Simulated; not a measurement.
# Eu2C2O6, PBE +U: a self-consistent calculation at fixed positions

Program: an electronic-structure code (development build), plane waves with its own PAW datasets. The cell is a known structure type with other elements put in, at an estimated volume. It was generated, and needn't be a real material.

## Input

Lengths are in Å, energies in eV and positions fractional. Keys for the starting density, mixing and convergence are left out.

```yaml
crystal:
  lattice:
    - [5.25102699, 0.0, 0.0]
    - [-2.62551299, 4.54752657, 0.0]
    - [-2.62551299, 1.51584253, 6.13180525]
  atoms:
    - { symbol: Eu, position: [0.0, 0.0, 0.0], spin: 7.0 }
    - { symbol: Eu, position: [0.5, 0.5, 0.5], spin: 7.0 }
    - { symbol: C, position: [0.25, 0.75, 0.75] }
    - { symbol: C, position: [0.75, 0.25, 0.25] }
    - { symbol: O, position: [0.4997, 0.75, 0.75] }
    - { symbol: O, position: [0.25, 0.9997, 0.75] }
    - { symbol: O, position: [0.0003, 0.5003, 0.75] }
    - { symbol: O, position: [0.5003, 0.25, 0.25] }
    - { symbol: O, position: [0.75, 0.0003, 0.25] }
    - { symbol: O, position: [0.9997, 0.4997, 0.25] }
kpoints:
  mp_grid: { grid: [4, 4, 3], shift: [0.5, 0.5, 0.5] }
magnetization:
  spin_polarized: true
scf:
  occupations: { method: fermi_dirac, width: 0.0151 }
hamiltonian:
  pseudopotentials: { kind: paw }
  xc: pbe
  hubbard:
    projectors: all-electron-ortho-atomic
    sites:
      - { species: Eu, l: f, u_eff: 2.46 }
      - { species: O, l: p, u_eff: 3.01 }
    v: [{ species: [Eu, O], l: [f, p], v: 1.3, r_cut: 3.03 }]
basis:
  ecutwfc: 420
```

## Result

- Free energy: -21438.3924 eV per cell, -2143.8392 eV per atom (its zero depends on the PAW datasets)
- Energy extrapolated to zero smearing: -21438.3924 eV per cell
- Valence electrons: 78
- k-points at the start of the run: 16
- Spin: collinear
- Total spin moment of the cell: about 14.0 μB

Electrons near each atom are the smooth valence density's integral over a sphere (radii in Å: Eu 1.40, C 1.06, O 0.95). The spheres may overlap, only waves up to 11 Å⁻¹ are summed, and the values aren't ionic charges. The spin moments are the program's own, from other spheres that don't overlap.

| Atom | Electrons | Spin moment, μB |
|---|---|---|
| Eu 1 | 14.82 | 6.74 |
| Eu 2 | 14.82 | 6.74 |
| C 3 | 5.65 | 0.01 |
| C 4 | 5.65 | 0.01 |
| O 5 | 5.96 | -0.01 |
| O 6 | 5.96 | -0.01 |
| O 7 | 5.96 | -0.01 |
| O 8 | 5.96 | -0.01 |
| O 9 | 5.96 | -0.01 |
| O 10 | 5.96 | -0.01 |

Long-wave Fourier components of the smooth valence density, as the integral over the cell of the density times exp(-iG·r), in electrons:

| h k l | d, Å | Re | Im |
|---|---|---|---|
| 0 1 1 | 4.077 | 8.67 | 0.00 |
| 1 -1 0 | 4.077 | 8.67 | 0.00 |
| 1 0 -1 | 4.077 | 8.67 | 0.00 |
| 0 1 -1 | 3.234 | 34.6 | 0.00 |
| 1 0 1 | 3.234 | 34.6 | 0.00 |
| 1 -1 -2 | 3.234 | 34.6 | 0.00 |
| 0 0 2 | 3.066 | -11.7 | 0.00 |
| 1 -2 -1 | 2.626 | 12.4 | 0.00 |
| 2 -1 -1 | 2.626 | 12.4 | 0.00 |
| 1 1 0 | 2.626 | 12.4 | 0.00 |
| 1 -2 0 | 2.414 | 15.2 | 0.00 |
| 1 1 1 | 2.414 | 15.2 | 0.00 |
| 1 1 -1 | 2.414 | -15.2 | 0.00 |
| 1 -2 -2 | 2.414 | -15.2 | 0.00 |

This state isn't known to be the ground state.
